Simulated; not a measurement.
# Au2Ag2Te4, r2SCAN: a self-consistent calculation at fixed positions

Program: an electronic-structure code (development build), plane waves with its own PAW datasets. The cell is strained, with displaced atoms. It was generated, and needn't be a real material.

## Input

Lengths are in Å, energies in eV and positions fractional. Keys for the starting density, mixing and convergence are left out.

```yaml
crystal:
  lattice:
    - [4.962246, -0.022062, -0.024241]
    - [-0.019027, 4.465293, -0.041516]
    - [-0.030157, -0.069891, 7.654082]
  atoms:
    - { symbol: Au, position: [0.948304, 0.978993, 0.012808] }
    - { symbol: Au, position: [0.008605, 0.988694, 0.468855] }
    - { symbol: Ag, position: [0.516858, 0.518406, 0.985845] }
    - { symbol: Ag, position: [0.493291, 0.46335, 0.47855] }
    - { symbol: Te, position: [0.628686, 0.977519, 0.259614] }
    - { symbol: Te, position: [0.39203, 0.959813, 0.69443] }
    - { symbol: Te, position: [0.122575, 0.482348, 0.288217] }
    - { symbol: Te, position: [0.911455, 0.507818, 0.741515] }
kpoints:
  mp_grid: { grid: [4, 4, 3], shift: [0.5, 0.0, 0.5] }
magnetization:
  spin_polarized: false
scf:
  occupations: { method: fermi_dirac, width: 0.1268 }
  lower_state_search: "off"
hamiltonian:
  pseudopotentials: { kind: paw }
  xc: r2scan
basis:
  ecutwfc: 500
```

## Result

- Free energy: -69509.4026 eV per cell, -8688.6753 eV per atom (its zero depends on the PAW datasets)
- Energy extrapolated to zero smearing: -69509.2993 eV per cell
- Valence electrons: 140
- k-points at the start of the run: 24
- Spin: not polarised

Electrons near each atom are the smooth valence density's integral over a sphere (radii in Å: Au 1.40, Ag 1.40, Te 1.40). The spheres may overlap, only waves up to 11 Å⁻¹ are summed, and the values aren't ionic charges.

| Atom | Electrons |
|---|---|
| Au 1 | 17.91 |
| Au 2 | 18.21 |
| Ag 3 | 18.01 |
| Ag 4 | 18.42 |
| Te 5 | 14.38 |
| Te 6 | 14.20 |
| Te 7 | 14.35 |
| Te 8 | 14.12 |

Long-wave Fourier components of the smooth valence density, as the integral over the cell of the density times exp(-iG·r), in electrons:

| h k l | d, Å | Re | Im |
|---|---|---|---|
| 0 0 1 | 7.653 | -9.62 | -6.03 |
| 1 0 0 | 4.962 | -0.28 | 4.27 |
| 0 1 0 | 4.465 | -1.10 | 5.31 |
| 1 0 -1 | 4.181 | -0.65 | 13.4 |
| 1 0 1 | 4.146 | 1.83 | 9.33 |
| 0 1 -1 | 3.888 | 1.72 | 9.53 |
| 0 0 2 | 3.826 | 14.3 | 7.65 |
| 0 1 1 | 3.826 | -4.41 | 0.61 |
| 1 -1 0 | 3.334 | 21.9 | 4.65 |
| 1 1 0 | 3.304 | 19.3 | 5.91 |
| 1 -1 1 | 3.065 | 29.1 | -2.74 |
| 1 1 -1 | 3.056 | -20.7 | 2.55 |
| 1 -1 -1 | 3.047 | -18.0 | 14.0 |
| 1 0 -2 | 3.043 | -4.25 | -0.61 |

This state isn't known to be the ground state.
